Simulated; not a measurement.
# Ti2Sr6O2, r2SCAN: a self-consistent calculation at fixed positions

Program: an electronic-structure code (development build), plane waves with its own PAW datasets. The cell is a known structure type with other elements put in, at an estimated volume. It was generated, and needn't be a real material.

## Input

Lengths are in Å, energies in eV and positions fractional. Keys for the starting density, mixing and convergence are left out.

```yaml
crystal:
  lattice:
    - [4.97283117, 0.0, 4.97283117]
    - [0.0, 4.97283117, 0.0]
    - [4.97283117, 0.0, -4.97283117]
  atoms:
    - { symbol: Ti, position: [0.0, 0.5, 0.5] }
    - { symbol: Ti, position: [0.5, 0.5, 0.0] }
    - { symbol: Sr, position: [0.25, 0.0, 0.25] }
    - { symbol: Sr, position: [0.75, 0.0, 0.75] }
    - { symbol: Sr, position: [0.0, 0.5, 0.0] }
    - { symbol: Sr, position: [0.5, 0.5, 0.5] }
    - { symbol: Sr, position: [0.25, 0.0, 0.75] }
    - { symbol: Sr, position: [0.75, 0.0, 0.25] }
    - { symbol: O, position: [0.0, 0.0, 0.0] }
    - { symbol: O, position: [0.5, 0.0, 0.5] }
kpoints:
  mp_grid: { grid: [3, 4, 3], shift: [0.0, 0.5, 0.0] }
magnetization:
  spin_polarized: true
scf:
  occupations: { method: cold, width: 0.1229 }
hamiltonian:
  pseudopotentials: { kind: paw }
  xc: r2scan
basis:
  ecutwfc: 500
```

## Result

- Free energy: -27478.4775 eV per cell, -2747.8477 eV per atom (its zero depends on the PAW datasets)
- Energy extrapolated to zero smearing: -27478.4798 eV per cell
- Valence electrons: 96
- k-points at the start of the run: 18 (the crystal's symmetry wasn't imposed)
- Spin: collinear
- Total spin moment of the cell: about 0.0 μB

Electrons near each atom are the smooth valence density's integral over a sphere (radii in Å: Ti 1.40, Sr 1.40, O 0.95). The spheres may overlap, only waves up to 11 Å⁻¹ are summed, and the values aren't ionic charges. The spin moments are the program's own, from other spheres that don't overlap.

| Atom | Electrons | Spin moment, μB |
|---|---|---|
| Ti 1 | 10.67 | -2.55 |
| Ti 2 | 10.67 | 2.55 |
| Sr 3 | 8.17 | 0.00 |
| Sr 4 | 8.17 | 0.00 |
| Sr 5 | 8.17 | 0.00 |
| Sr 6 | 8.17 | 0.00 |
| Sr 7 | 8.17 | 0.00 |
| Sr 8 | 8.17 | 0.00 |
| O 9 | 5.72 | 0.00 |
| O 10 | 5.72 | 0.00 |

Long-wave Fourier components of the smooth valence density, as its integral over the cell times exp(-iG·r), in electrons:

| h k l | d, Å | Re | Im |
|---|---|---|---|
| 0 1 0 | 4.973 | 5.61 | 0.00 |
| 1 0 1 | 4.973 | 5.80 | 0.00 |
| 1 0 -1 | 4.973 | 5.80 | 0.00 |
| 0 0 2 | 3.516 | 15.3 | 0.00 |
| 1 1 1 | 3.516 | 15.4 | 0.00 |
| 1 1 -1 | 3.516 | 15.4 | 0.00 |
| 1 -1 1 | 3.516 | 15.4 | 0.00 |
| 1 -1 -1 | 3.516 | 15.4 | 0.00 |
| 2 0 0 | 3.516 | 15.3 | 0.00 |
| 0 1 2 | 2.871 | -31.3 | 0.00 |
| 0 1 -2 | 2.871 | -31.3 | 0.00 |
| 2 1 0 | 2.871 | -31.3 | 0.00 |
| 2 -1 0 | 2.871 | -31.3 | 0.00 |
| 0 2 0 | 2.486 | 42.2 | 0.00 |

This state isn't known to be the ground state.
